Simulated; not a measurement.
# CdNa2S4, r2SCAN: a self-consistent calculation at fixed positions

Program: an electronic-structure code (development build), plane waves with its own PAW datasets. The cell is a crystal's, with a point defect. It was generated, and needn't be a real material.

## Input

Lengths are in Å, energies in eV and positions fractional. Keys for the starting density, mixing and convergence are left out.

```yaml
crystal:
  lattice:
    - [4.536718, 4.613248, 0.010352]
    - [4.545919, -4.622312, -0.004902]
    - [4.545521, -0.01211, -4.587489]
  atoms:
    - { symbol: Cd, position: [0.017767, 0.001289, 0.483975] }
    - { symbol: Na, position: [0.785886, 0.198062, 0.982428] }
    - { symbol: Na, position: [0.532023, 0.444122, 0.542784] }
    - { symbol: S, position: [0.642427, 0.869539, 0.95296] }
    - { symbol: S, position: [0.151766, 0.376133, 0.030786] }
    - { symbol: S, position: [0.333831, 0.086806, 0.554476] }
    - { symbol: S, position: [0.933354, 0.677359, 0.427502] }
kpoints:
  mp_grid: { grid: [4, 4, 4], shift: [0.5, 0.5, 0.5] }
magnetization:
  spin_polarized: false
scf:
  occupations: { method: cold, width: 0.1695 }
  lower_state_search: "off"
hamiltonian:
  pseudopotentials: { kind: paw }
  xc: r2scan
basis:
  ecutwfc: 500
```

## Result

- Free energy: -14868.1145 eV per cell, -2124.0164 eV per atom (its zero depends on the PAW datasets)
- Energy extrapolated to zero smearing: -14868.1154 eV per cell
- Valence electrons: 62
- k-points at the start of the run: 32
- Spin: not polarised

Electrons near each atom are the smooth valence density's integral over a sphere (radii in Å: Cd 1.40, Na 1.40, S 1.32). The spheres may overlap, only waves up to 11 Å⁻¹ are summed, and the values aren't ionic charges.

| Atom | Electrons |
|---|---|
| Cd 1 | 18.96 |
| Na 2 | 8.32 |
| Na 3 | 8.36 |
| S 4 | 5.09 |
| S 5 | 5.11 |
| S 6 | 5.07 |
| S 7 | 5.10 |

Long-wave Fourier components of the smooth valence density, as its integral over the cell times exp(-iG·r), in electrons:

| h k l | d, Å | Re | Im |
|---|---|---|---|
| 0 1 1 | 5.302 | -7.04 | -5.68 |
| 1 0 0 | 5.293 | 12.8 | 5.02 |
| 0 1 0 | 5.289 | 14.1 | -8.36 |
| 1 0 1 | 5.283 | -10.6 | 2.24 |
| 1 -1 0 | 4.618 | 17.7 | -1.78 |
| 0 0 1 | 4.590 | -15.7 | 1.19 |
| 1 1 1 | 4.541 | -16.3 | 3.06 |
| 1 -1 -1 | 3.261 | -24.2 | 20.0 |
| 1 -1 1 | 3.250 | -24.6 | 19.2 |
| 0 2 1 | 3.241 | -25.4 | 2.56 |
| 2 0 1 | 3.235 | -27.3 | -2.86 |
| 1 1 2 | 3.229 | 16.1 | 0.76 |
| 1 1 0 | 3.228 | 17.0 | 1.24 |
| 1 -2 -1 | 2.783 | -12.5 | -6.37 |

This state isn't known to be the ground state.
